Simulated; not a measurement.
# V, r2SCAN: a self-consistent calculation at fixed positions

Program: an electronic-structure code (development build), plane waves with its own PAW datasets. The system is an isolated atom, molecule or cluster in a periodic box.

## Input

Lengths are in Å, energies in eV and positions fractional. Keys for the starting density, mixing and convergence are left out.

```yaml
crystal:
  lattice:
    - [9.524111, 0.0, 0.0]
    - [0.0, 9.524111, 0.0]
    - [0.0, 0.0, 9.524111]
  atoms:
    - { symbol: V, position: [0.5, 0.5, 0.5], spin: 3.0 }
kpoints:
  mp_grid: { grid: [1, 1, 1], shift: [0.0, 0.0, 0.0] }
magnetization:
  spin_polarized: true
scf:
  occupations: { method: gaussian, width: 0.1974 }
hamiltonian:
  pseudopotentials: { kind: paw }
  xc: r2scan
basis:
  ecutwfc: 500
```

## Result

- Free energy: -2912.4057 eV per cell, -2912.4057 eV per atom (its zero depends on the PAW datasets)
- Energy extrapolated to zero smearing: -2912.4041 eV per cell
- Valence electrons: 13
- k-points at the start of the run: 1 (the crystal's symmetry wasn't imposed)
- Spin: collinear
- Total spin moment of the cell: about 5.0 μB

Electrons near each atom are the smooth valence density's integral over a sphere (radii in Å: V 1.40). The spheres may overlap, only waves up to 11 Å⁻¹ are summed, and the values aren't ionic charges. The spin moments are the program's own, from other spheres that don't overlap.

| Atom | Electrons | Spin moment, μB |
|---|---|---|
| V 1 | 11.70 | 4.99 |

Long-wave Fourier components of the smooth valence density, as its integral over the cell times exp(-iG·r), in electrons:

| h k l | d, Å | Re | Im |
|---|---|---|---|
| 0 0 1 | 9.524 | -12.3 | 0.00 |
| 0 1 0 | 9.524 | -12.3 | 0.00 |
| 1 0 0 | 9.524 | -12.3 | 0.00 |
| 0 1 1 | 6.735 | 11.7 | 0.00 |
| 0 1 -1 | 6.735 | 11.6 | 0.00 |
| 1 0 1 | 6.735 | 11.6 | 0.00 |
| 1 0 -1 | 6.735 | 11.7 | 0.00 |
| 1 1 0 | 6.735 | 11.6 | 0.00 |
| 1 -1 0 | 6.735 | 11.7 | 0.00 |
| 1 1 1 | 5.499 | -11.1 | 0.00 |
| 1 1 -1 | 5.499 | -11.1 | 0.00 |
| 1 -1 1 | 5.499 | -11.1 | 0.00 |
| 1 -1 -1 | 5.499 | -11.2 | 0.00 |
| 0 0 2 | 4.762 | 10.6 | 0.00 |

This state isn't known to be the ground state.
